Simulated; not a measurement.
# InFe, PBEsol: a self-consistent calculation at fixed positions

Program: an electronic-structure code (development build), plane waves with its own PAW datasets. The cell is a known structure type with other elements put in, at an estimated volume. It was generated, and needn't be a real material.

## Input

Lengths are in Å, energies in eV and positions fractional. Keys for the starting density, mixing and convergence are left out.

```yaml
crystal:
  lattice:
    - [0.0, 2.347474, 2.347474]
    - [2.347474, 0.0, 2.347474]
    - [2.347474, 2.347474, 0.0]
  atoms:
    - { symbol: In, position: [0.5, 0.5, 0.5] }
    - { symbol: Fe, position: [0.0, 0.0, 0.0] }
kpoints:
  mp_grid: { grid: [7, 7, 7], shift: [0.0, 0.0, 0.0] }
magnetization:
  spin_polarized: false
scf:
  occupations: { method: fermi_dirac, width: 0.0928 }
  lower_state_search: "off"
hamiltonian:
  pseudopotentials: { kind: paw }
  xc: pbesol
basis:
  ecutwfc: 420
```

## Result

- Free energy: -9971.2472 eV per cell, -4985.6236 eV per atom (its zero depends on the PAW datasets)
- Energy extrapolated to zero smearing: -9971.1885 eV per cell
- Valence electrons: 29
- k-points at the start of the run: 20
- Spin: not polarised

Electrons near each atom are the smooth valence density's integral over a sphere (radii in Å: In 1.40, Fe 1.40). The spheres may overlap, only waves up to 11 Å⁻¹ are summed, and the values aren't ionic charges.

| Atom | Electrons |
|---|---|
| In 1 | 12.31 |
| Fe 2 | 16.50 |

Long-wave Fourier components of the smooth valence density, as its integral over the cell times exp(-iG·r), in electrons:

| h k l | d, Å | Re | Im |
|---|---|---|---|
| 0 0 1 | 2.711 | 3.97 | 0.00 |
| 0 1 0 | 2.711 | 3.97 | 0.00 |
| 1 0 0 | 2.711 | 3.97 | 0.00 |
| 1 1 1 | 2.711 | 3.97 | 0.00 |
| 0 1 1 | 2.348 | 15.5 | 0.00 |
| 1 0 1 | 2.348 | 15.5 | 0.00 |
| 1 1 0 | 2.348 | 15.5 | 0.00 |
| 0 1 -1 | 1.660 | 10.3 | 0.00 |
| 1 0 -1 | 1.660 | 10.3 | 0.00 |
| 1 1 2 | 1.660 | 10.3 | 0.00 |
| 1 2 1 | 1.660 | 10.3 | 0.00 |
| 1 -1 0 | 1.660 | 10.3 | 0.00 |
| 2 1 1 | 1.660 | 10.3 | 0.00 |
| 0 1 2 | 1.416 | 3.00 | 0.00 |

This state isn't known to be the ground state.
